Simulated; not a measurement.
# Rh4Sr2, r2SCAN: a self-consistent calculation at fixed positions

Program: an electronic-structure code (development build), plane waves with its own PAW datasets. The cell is strained, with displaced atoms. It was generated, and needn't be a real material.

## Input

Lengths are in Å, energies in eV and positions fractional. Keys for the starting density, mixing and convergence are left out.

```yaml
crystal:
  lattice:
    - [0.063754, 3.85599, 3.890648]
    - [3.847712, 0.030431, 3.92397]
    - [3.930105, 3.971706, -0.051962]
  atoms:
    - { symbol: Rh, position: [0.632737, 0.633815, 0.643212] }
    - { symbol: Rh, position: [0.082369, 0.693945, 0.63894] }
    - { symbol: Rh, position: [0.664841, 0.549728, 0.167738] }
    - { symbol: Rh, position: [0.673784, 0.127485, 0.56435] }
    - { symbol: Sr, position: [0.008756, 0.999479, 0.987773] }
    - { symbol: Sr, position: [0.222441, 0.267799, 0.26479] }
kpoints:
  mp_grid: { grid: [4, 4, 4], shift: [0.5, 0.0, 0.0] }
magnetization:
  spin_polarized: false
scf:
  occupations: { method: fermi_dirac }
  lower_state_search: "off"
hamiltonian:
  pseudopotentials: { kind: paw }
  xc: r2scan
basis:
  ecutwfc: 500
```

## Result

- Free energy: -32771.6687 eV per cell, -5461.9448 eV per atom (its zero depends on the PAW datasets)
- Energy extrapolated to zero smearing: -32771.5828 eV per cell
- Valence electrons: 88
- k-points at the start of the run: 32
- Spin: not polarised

Electrons near each atom are the smooth valence density's integral over a sphere (radii in Å: Rh 1.40, Sr 1.40). The spheres may overlap, only waves up to 11 Å⁻¹ are summed, and the values aren't ionic charges.

| Atom | Electrons |
|---|---|
| Rh 1 | 16.24 |
| Rh 2 | 16.40 |
| Rh 3 | 16.40 |
| Rh 4 | 16.57 |
| Sr 5 | 8.20 |
| Sr 6 | 8.21 |

Long-wave Fourier components of the smooth valence density, as the integral over the cell of the density times exp(-iG·r), in electrons:

| h k l | d, Å | Re | Im |
|---|---|---|---|
| 0 0 1 | 4.595 | -17.2 | 8.61 |
| 1 1 1 | 4.515 | -12.5 | -12.2 |
| 0 1 0 | 4.466 | -11.5 | 10.8 |
| 1 0 0 | 4.416 | -2.73 | 20.2 |
| 1 1 0 | 3.933 | 7.73 | -1.19 |
| 1 0 1 | 3.896 | 2.98 | -2.03 |
| 0 1 1 | 3.855 | -15.6 | 2.43 |
| 0 1 -1 | 2.798 | 11.1 | -6.18 |
| 1 1 2 | 2.793 | 7.73 | 7.28 |
| 1 0 -1 | 2.759 | 6.33 | -8.77 |
| 1 2 1 | 2.747 | 5.32 | -0.36 |
| 2 1 1 | 2.738 | 7.61 | -2.40 |
| 1 -1 0 | 2.690 | 7.96 | -8.97 |
| 1 1 -1 | 2.390 | 12.2 | -15.2 |

This state isn't known to be the ground state.
